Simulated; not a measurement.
# B2Zr2Te2, r2SCAN: a self-consistent calculation at fixed positions

Program: an electronic-structure code (development build), plane waves with its own PAW datasets. The cell is a known structure type with other elements put in, at an estimated volume. It was generated, and needn't be a real material.

## Input

Lengths are in Å, energies in eV and positions fractional. Keys for the starting density, mixing and convergence are left out.

```yaml
crystal:
  lattice:
    - [3.471005, 0.0, 0.0]
    - [0.0, 3.471005, 0.0]
    - [0.0, 0.0, 8.992631]
  atoms:
    - { symbol: B, position: [0.0, 0.0, 0.0] }
    - { symbol: B, position: [0.5, 0.5, 0.0] }
    - { symbol: Zr, position: [0.0, 0.5, 0.23] }
    - { symbol: Zr, position: [0.5, 0.0, 0.77] }
    - { symbol: Te, position: [0.0, 0.5, 0.64] }
    - { symbol: Te, position: [0.5, 0.0, 0.36] }
kpoints:
  mp_grid: { grid: [5, 5, 2], shift: [0.0, 0.0, 0.0] }
magnetization:
  spin_polarized: false
scf:
  occupations: { method: gaussian, width: 0.041 }
  lower_state_search: "off"
hamiltonian:
  pseudopotentials: { kind: paw }
  xc: r2scan
basis:
  ecutwfc: 500
```

## Result

- Free energy: -22692.1930 eV per cell, -3782.0322 eV per atom (its zero depends on the PAW datasets)
- Energy extrapolated to zero smearing: -22692.1902 eV per cell
- Valence electrons: 62
- k-points at the start of the run: 12
- Spin: not polarised

Electrons near each atom are the smooth valence density's integral over a sphere (radii in Å: B 1.15, Zr 1.40, Te 1.40). The spheres may overlap, only waves up to 11 Å⁻¹ are summed, and the values aren't ionic charges.

| Atom | Electrons |
|---|---|
| B 1 | 2.31 |
| B 2 | 2.31 |
| Zr 3 | 10.23 |
| Zr 4 | 10.23 |
| Te 5 | 14.51 |
| Te 6 | 14.51 |

Long-wave Fourier components of the smooth valence density, as its integral over the cell times exp(-iG·r), in electrons:

| h k l | d, Å | Re | Im |
|---|---|---|---|
| 0 0 1 | 8.993 | -10.7 | 0.00 |
| 0 0 2 | 4.496 | -16.9 | 0.00 |
| 0 1 1 | 3.238 | 0.00 | -2.77 |
| 0 1 -1 | 3.238 | 0.00 | 2.77 |
| 1 0 1 | 3.238 | 0.00 | 2.77 |
| 1 0 -1 | 3.238 | 0.00 | -2.77 |
| 0 0 3 | 2.998 | 14.6 | 0.00 |
| 0 1 2 | 2.748 | 0.00 | 19.7 |
| 0 1 -2 | 2.748 | 0.00 | -19.7 |
| 1 0 2 | 2.748 | 0.00 | -19.7 |
| 1 0 -2 | 2.748 | 0.00 | 19.7 |
| 1 1 0 | 2.454 | -22.6 | 0.00 |
| 1 -1 0 | 2.454 | -22.6 | 0.00 |
| 1 1 1 | 2.368 | 9.87 | 0.00 |

This state isn't known to be the ground state.
